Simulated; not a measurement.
# Yb2Cu2Si2, PBE: a self-consistent calculation at fixed positions

Program: an electronic-structure code (development build), plane waves with its own PAW datasets. The cell is strained, with displaced atoms. It was generated, and needn't be a real material.

## Input

Lengths are in Å, energies in eV and positions fractional. Keys for the starting density, mixing and convergence are left out.

```yaml
crystal:
  lattice:
    - [2.053627, 3.548387, 0.028065]
    - [-2.061831, 3.553124, 0.017068]
    - [0.019037, 0.045112, 7.197367]
  atoms:
    - { symbol: Yb, position: [0.05737, 0.876772, 0.022183] }
    - { symbol: Yb, position: [0.026334, 0.022065, 0.512117] }
    - { symbol: Cu, position: [0.325266, 0.348963, 0.254068] }
    - { symbol: Cu, position: [0.678536, 0.633206, 0.765122] }
    - { symbol: Si, position: [0.365705, 0.350478, 0.757046] }
    - { symbol: Si, position: [0.642797, 0.66763, 0.250997] }
kpoints:
  mp_grid: { grid: [5, 5, 3], shift: [0.0, 0.0, 0.0] }
magnetization:
  spin_polarized: false
scf:
  occupations: { method: fermi_dirac }
  lower_state_search: "off"
hamiltonian:
  pseudopotentials: { kind: paw }
  xc: pbe
basis:
  ecutwfc: 420
```

## Result

- Free energy: -42113.8244 eV per cell, -7018.9707 eV per atom (its zero depends on the PAW datasets)
- Energy extrapolated to zero smearing: -42113.6772 eV per cell
- Valence electrons: 94
- k-points at the start of the run: 38
- Spin: not polarised

Electrons near each atom are the smooth valence density's integral over a sphere (radii in Å: Yb 1.40, Cu 1.40, Si 1.40). The spheres may overlap, only waves up to 11 Å⁻¹ are summed, and the values aren't ionic charges.

| Atom | Electrons |
|---|---|
| Yb 1 | 22.26 |
| Yb 2 | 22.11 |
| Cu 3 | 18.91 |
| Cu 4 | 18.88 |
| Si 5 | 3.68 |
| Si 6 | 3.61 |

Long-wave Fourier components of the smooth valence density, as its integral over the cell times exp(-iG·r), in electrons:

| h k l | d, Å | Re | Im |
|---|---|---|---|
| 0 0 1 | 7.197 | 1.24 | -1.47 |
| 0 0 2 | 3.598 | 0.87 | -3.83 |
| 0 1 0 | 3.564 | 9.28 | 9.18 |
| 1 0 0 | 3.557 | 18.5 | -9.13 |
| 1 1 0 | 3.550 | 19.7 | 1.36 |
| 1 0 1 | 3.203 | -26.8 | -2.23 |
| 1 1 1 | 3.200 | 24.8 | 10.8 |
| 0 1 1 | 3.196 | -24.7 | 13.7 |
| 0 1 -1 | 3.192 | 13.6 | 17.3 |
| 1 0 -1 | 3.175 | 23.9 | -0.94 |
| 1 1 -1 | 3.168 | -27.0 | 9.70 |
| 1 0 2 | 2.544 | 36.6 | -14.7 |
| 1 1 2 | 2.543 | 40.8 | -5.48 |
| 0 1 2 | 2.534 | 42.8 | 1.63 |

This state isn't known to be the ground state.
